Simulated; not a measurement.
# O6Tl6F2C2, r2SCAN: a self-consistent calculation at fixed positions

Program: an electronic-structure code (development build), plane waves with its own PAW datasets. The cell is a slab in vacuum. It was generated, and needn't be a real material.

## Input

Lengths are in Å, energies in eV and positions fractional. Keys for the starting density, mixing and convergence are left out.

```yaml
crystal:
  lattice:
    - [7.888508, 0.0, 0.0]
    - [0.276864, -6.138159, 0.0]
    - [0.0, 0.0, 22.38680513]
  atoms:
    - { symbol: O, position: [0.244483, 0.230097, 0.58476823] }
    - { symbol: O, position: [0.081603, 0.744271, 0.48806223] }
    - { symbol: O, position: [0.477795, 0.2394, 0.5359308] }
    - { symbol: O, position: [0.855999, 0.736039, 0.54547805] }
    - { symbol: O, position: [0.521337, 0.239343, 0.62031206] }
    - { symbol: O, position: [0.806289, 0.756429, 0.45893831] }
    - { symbol: Tl, position: [0.825792, 0.24285, 0.5811968] }
    - { symbol: Tl, position: [0.518627, 0.718159, 0.50032177] }
    - { symbol: Tl, position: [0.717337, 0.253101, 0.42947229] }
    - { symbol: Tl, position: [0.126054, 0.747627, 0.37968794] }
    - { symbol: F, position: [0.444983, 0.000923, 0.40605439] }
    - { symbol: F, position: [0.433845, 0.484548, 0.40686575] }
    - { symbol: C, position: [0.419654, 0.224955, 0.58196363] }
    - { symbol: C, position: [0.907259, 0.747074, 0.49449311] }
    - { symbol: Tl, position: [0.193879, 0.261461, 0.46994563] }
    - { symbol: Tl, position: [0.128741, 0.745843, 0.60619031] }
kpoints:
  mp_grid: { grid: [3, 3, 1], shift: [0.5, 0.0, 0.0] }
magnetization:
  spin_polarized: false
scf:
  occupations: { method: fermi_dirac }
  lower_state_search: "off"
hamiltonian:
  pseudopotentials: { kind: paw }
  xc: r2scan
efield:
  axis: 3
  dipole_correction: true
  amplitude: -0.114
basis:
  ecutwfc: 500
```

## Result

- Free energy: -74280.5438 eV per cell, -4642.5340 eV per atom (its zero depends on the PAW datasets)
- Energy extrapolated to zero smearing: -74280.5436 eV per cell
- Valence electrons: 136
- k-points at the start of the run: 5
- Spin: not polarised

Electrons near each atom are the smooth valence density's integral over a sphere (radii in Å: O 0.95, Tl 1.40, F 0.96, C 1.06). The spheres may overlap, only waves up to 11 Å⁻¹ are summed, and the values aren't ionic charges.

| Atom | Electrons |
|---|---|
| O 1 | 5.80 |
| O 2 | 5.83 |
| O 3 | 6.24 |
| O 4 | 6.09 |
| O 5 | 6.13 |
| O 6 | 6.24 |
| Tl 7 | 11.10 |
| Tl 8 | 11.13 |
| Tl 9 | 11.08 |
| Tl 10 | 11.11 |
| F 11 | 6.63 |
| F 12 | 6.64 |
| C 13 | 6.85 |
| C 14 | 6.75 |
| Tl 15 | 11.12 |
| Tl 16 | 11.11 |

Long-wave Fourier components of the smooth valence density, as its integral over the cell times exp(-iG·r), in electrons:

| h k l | d, Å | Re | Im |
|---|---|---|---|
| 0 0 1 | 22.387 | -119 | -0.18 |
| 0 0 2 | 11.193 | 76.9 | 0.60 |
| 1 0 0 | 7.880 | -2.40 | -8.37 |
| 0 0 3 | 7.462 | -27.2 | -1.54 |
| 1 0 1 | 7.433 | 0.65 | 7.70 |
| 1 0 -1 | 7.433 | 4.73 | 2.48 |
| 1 0 2 | 6.444 | -0.45 | -2.90 |
| 1 0 -2 | 6.444 | -5.62 | 7.96 |
| 0 1 0 | 6.138 | -1.55 | -0.87 |
| 0 1 1 | 5.920 | 10.8 | 2.00 |
| 0 1 -1 | 5.920 | -7.31 | -0.22 |
| 0 0 4 | 5.597 | -10.9 | 3.19 |
| 1 0 3 | 5.418 | 1.04 | -1.84 |
| 1 0 -3 | 5.418 | 3.75 | -16.9 |

This state isn't known to be the ground state.
